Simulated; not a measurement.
# Ga4Cl4Te4, LDA: a self-consistent calculation at fixed positions

Program: an electronic-structure code (development build), plane waves with its own PAW datasets. The cell is strained, with displaced atoms. It was generated, and needn't be a real material.

## Input

Lengths are in Å, energies in eV and positions fractional. Keys for the starting density, mixing and convergence are left out.

```yaml
crystal:
  lattice:
    - [5.935338, 0.174955, -0.047598]
    - [0.432485, 14.066401, -0.173418]
    - [-0.033201, -0.048935, 4.074602]
  atoms:
    - { symbol: Ga, position: [0.019764, 0.315539, 0.022463] }
    - { symbol: Ga, position: [0.987396, 0.685198, 0.988128] }
    - { symbol: Ga, position: [0.520491, 0.186284, 0.502301] }
    - { symbol: Ga, position: [0.485899, 0.815147, 0.495458] }
    - { symbol: Cl, position: [0.266331, 0.428893, 0.989282] }
    - { symbol: Cl, position: [0.726099, 0.571709, 0.005329] }
    - { symbol: Cl, position: [0.765831, 0.072099, 0.506929] }
    - { symbol: Cl, position: [0.236982, 0.931162, 0.498577] }
    - { symbol: Te, position: [0.240234, 0.15637, 0.992048] }
    - { symbol: Te, position: [0.757729, 0.843734, 0.00674] }
    - { symbol: Te, position: [0.745988, 0.345197, 0.494949] }
    - { symbol: Te, position: [0.249491, 0.654328, 0.501578] }
kpoints:
  mp_grid: { grid: [3, 2, 5], shift: [0.5, 0.0, 0.0] }
magnetization:
  spin_polarized: false
scf:
  occupations: { method: fermi_dirac }
  lower_state_search: "off"
hamiltonian:
  pseudopotentials: { kind: paw }
  xc: lda
basis:
  ecutwfc: 420
```

## Result

- Free energy: -46320.4923 eV per cell, -3860.0410 eV per atom (its zero depends on the PAW datasets)
- Energy extrapolated to zero smearing: -46320.4923 eV per cell
- Valence electrons: 144
- k-points at the start of the run: 16
- Spin: not polarised

Electrons near each atom are the smooth valence density's integral over a sphere (radii in Å: Ga 1.40, Cl 1.28, Te 1.40). The spheres may overlap, only waves up to 11 Å⁻¹ are summed, and the values aren't ionic charges.

| Atom | Electrons |
|---|---|
| Ga 1 | 12.20 |
| Ga 2 | 12.17 |
| Ga 3 | 12.21 |
| Ga 4 | 12.18 |
| Cl 5 | 6.16 |
| Cl 6 | 6.15 |
| Cl 7 | 6.24 |
| Cl 8 | 6.22 |
| Te 9 | 14.16 |
| Te 10 | 14.18 |
| Te 11 | 14.16 |
| Te 12 | 14.16 |

Long-wave Fourier components of the smooth valence density, as its integral over the cell times exp(-iG·r), in electrons:

| h k l | d, Å | Re | Im |
|---|---|---|---|
| 0 1 0 | 14.045 | -0.39 | -0.16 |
| 0 2 0 | 7.022 | -38.2 | 0.00 |
| 1 0 0 | 5.927 | 0.79 | -0.08 |
| 1 1 0 | 5.581 | -14.7 | 0.44 |
| 1 -1 0 | 5.347 | -14.5 | 0.32 |
| 0 3 0 | 4.681 | 0.10 | 0.21 |
| 1 2 0 | 4.669 | -27.0 | -0.75 |
| 1 -2 0 | 4.401 | 25.3 | 0.23 |
| 0 0 1 | 4.073 | -0.14 | -0.67 |
| 0 1 -1 | 3.937 | -6.58 | -0.16 |
| 0 1 1 | 3.888 | -8.14 | 0.65 |
| 1 3 0 | 3.786 | 37.2 | -1.61 |
| 1 -3 0 | 3.571 | 35.0 | -0.35 |
| 0 2 -1 | 3.560 | -3.32 | -0.75 |

This state isn't known to be the ground state.
